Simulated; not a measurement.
# CsSb2O6, PBEsol with spin-orbit coupling: a self-consistent calculation at fixed positions

Program: an electronic-structure code (development build), plane waves with its own PAW datasets. The cell is a known structure type with other elements put in, at an estimated volume. It was generated, and needn't be a real material.

## Input

Lengths are in Å, energies in eV and positions fractional. Keys for the starting density, mixing and convergence are left out.

```yaml
crystal:
  lattice:
    - [2.722962, 4.716305, 0.0]
    - [-2.722962, 4.716305, 0.0]
    - [0.0, 0.0, 5.914776]
  atoms:
    - { symbol: Cs, position: [0.0, 0.0, 0.0] }
    - { symbol: Sb, position: [0.33333, 0.33334, 0.5] }
    - { symbol: Sb, position: [0.66667, 0.66666, 0.5] }
    - { symbol: O, position: [0.3875, 0.6125, 0.3159] }
    - { symbol: O, position: [0.0, 0.3875, 0.3159] }
    - { symbol: O, position: [0.6125, 0.0, 0.3159] }
    - { symbol: O, position: [0.0, 0.6125, 0.6841] }
    - { symbol: O, position: [0.6125, 0.3875, 0.6841] }
    - { symbol: O, position: [0.3875, 0.0, 0.6841] }
kpoints:
  mp_grid: { grid: [4, 4, 3], shift: [0.0, 0.0, 0.5] }
magnetization:
  noncollinear: true
  spin_orbit: true
scf:
  occupations: { method: fermi_dirac }
hamiltonian:
  pseudopotentials: { kind: paw_fr }
  xc: pbesol
basis:
  ecutwfc: 420
```

## Result

- Free energy: -21772.4619 eV per cell, -2419.1624 eV per atom (its zero depends on the PAW datasets)
- Energy extrapolated to zero smearing: -21772.3594 eV per cell
- Valence electrons: 75
- k-points at the start of the run: 9
- Spin: spinor wavefunctions, with every site's spin moment under 0.01 μB

Electrons near each atom are the smooth valence density's integral over a sphere (radii in Å: Cs 1.40, Sb 1.40, O 0.95). The spheres may overlap, only waves up to 11 Å⁻¹ are summed, and the values aren't ionic charges.

| Atom | Electrons |
|---|---|
| Cs 1 | 6.71 |
| Sb 2 | 13.86 |
| Sb 3 | 13.86 |
| O 4 | 5.67 |
| O 5 | 5.67 |
| O 6 | 5.67 |
| O 7 | 5.67 |
| O 8 | 5.67 |
| O 9 | 5.67 |

Long-wave Fourier components of the smooth valence density, as its integral over the cell times exp(-iG·r), in electrons:

| h k l | d, Å | Re | Im |
|---|---|---|---|
| 0 0 1 | 5.915 | -31.9 | 0.00 |
| 0 1 0 | 4.716 | -11.4 | 0.00 |
| 1 0 0 | 4.716 | -11.4 | 0.00 |
| 1 1 0 | 4.716 | -11.4 | 0.00 |
| 0 1 1 | 3.688 | 16.3 | 0.00 |
| 0 1 -1 | 3.688 | 16.3 | 0.00 |
| 1 0 1 | 3.688 | 16.3 | 0.00 |
| 1 0 -1 | 3.688 | 16.3 | 0.00 |
| 1 1 1 | 3.688 | 16.3 | 0.00 |
| 1 1 -1 | 3.688 | 16.3 | 0.00 |
| 0 0 2 | 2.957 | 2.31 | 0.00 |
| 1 2 0 | 2.723 | 7.04 | 0.00 |
| 1 -1 0 | 2.723 | 7.04 | 0.00 |
| 2 1 0 | 2.723 | 7.04 | 0.00 |

This state isn't known to be the ground state.
